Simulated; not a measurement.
# NCH5, r2SCANh: a self-consistent calculation at fixed positions

Program: an electronic-structure code (development build), plane waves with its own PAW datasets. The system is an isolated atom, molecule or cluster in a periodic box.

## Input

Lengths are in Å, energies in eV and positions fractional. Keys for the starting density, mixing and convergence are left out.

```yaml
crystal:
  lattice:
    - [14.043549, 0.0, 0.0]
    - [0.0, 13.705671, 0.0]
    - [0.0, 0.0, 14.400946]
  atoms:
    - { symbol: "N", position: [0.562838827, 0.507142117, 0.457056259] }
    - { symbol: C, position: [0.478033359, 0.498093106, 0.529637099] }
    - { symbol: H, position: [0.532892835, 0.509399624, 0.402507307] }
    - { symbol: H, position: [0.587249191, 0.577073893, 0.470318281] }
    - { symbol: H, position: [0.412750809, 0.53454551, 0.503680486] }
    - { symbol: H, position: [0.463035392, 0.422926107, 0.540727167] }
    - { symbol: H, position: [0.499744615, 0.531964844, 0.597492693] }
kpoints:
  mp_grid: { grid: [1, 1, 1], shift: [0, 0, 0] }
magnetization:
  spin_polarized: false
scf:
  occupations: { method: fermi_dirac, width: 0.011 }
hamiltonian:
  pseudopotentials: { kind: paw }
  xc: r2scanh
basis:
  ecutwfc: 500
```

## Result

- Free energy: -716.4556 eV per cell, -102.3508 eV per atom (its zero depends on the PAW datasets)
- Valence electrons: 14
- k-points at the start of the run: 1
- Spin: not polarised

Electrons near each atom are the smooth valence density's integral over a sphere (radii in Å: N 1.02, C 1.06, H 0.66). The spheres may overlap, only waves up to 11 Å⁻¹ are summed, and the values aren't ionic charges.

| Atom | Electrons |
|---|---|
| N 1 | 5.46 |
| C 2 | 4.48 |
| H 3 | 1.25 |
| H 4 | 0.94 |
| H 5 | 0.87 |
| H 6 | 0.92 |
| H 7 | 0.84 |

Long-wave Fourier components of the smooth valence density, as its integral over the cell times exp(-iG·r), in electrons:

| h k l | d, Å | Re | Im |
|---|---|---|---|
| 0 0 1 | 14.401 | -13.1 | -0.50 |
| 1 0 0 | 14.043 | -12.9 | 1.42 |
| 0 1 0 | 13.706 | -13.4 | 0.54 |
| 1 0 1 | 10.054 | 13.0 | -0.94 |
| 1 0 -1 | 10.054 | 11.2 | -1.67 |
| 0 1 1 | 9.928 | 12.7 | 0.02 |
| 0 1 -1 | 9.928 | 12.4 | -0.99 |
| 1 1 0 | 9.809 | 12.2 | -1.83 |
| 1 -1 0 | 9.809 | 12.7 | -0.93 |
| 1 1 1 | 8.107 | -12.4 | 1.32 |
| 1 1 -1 | 8.107 | -10.4 | 2.00 |
| 1 -1 1 | 8.107 | -12.6 | 0.44 |
| 1 -1 -1 | 8.107 | -11.1 | 1.27 |
| 0 0 2 | 7.200 | 10.7 | 0.93 |

This state isn't known to be the ground state.
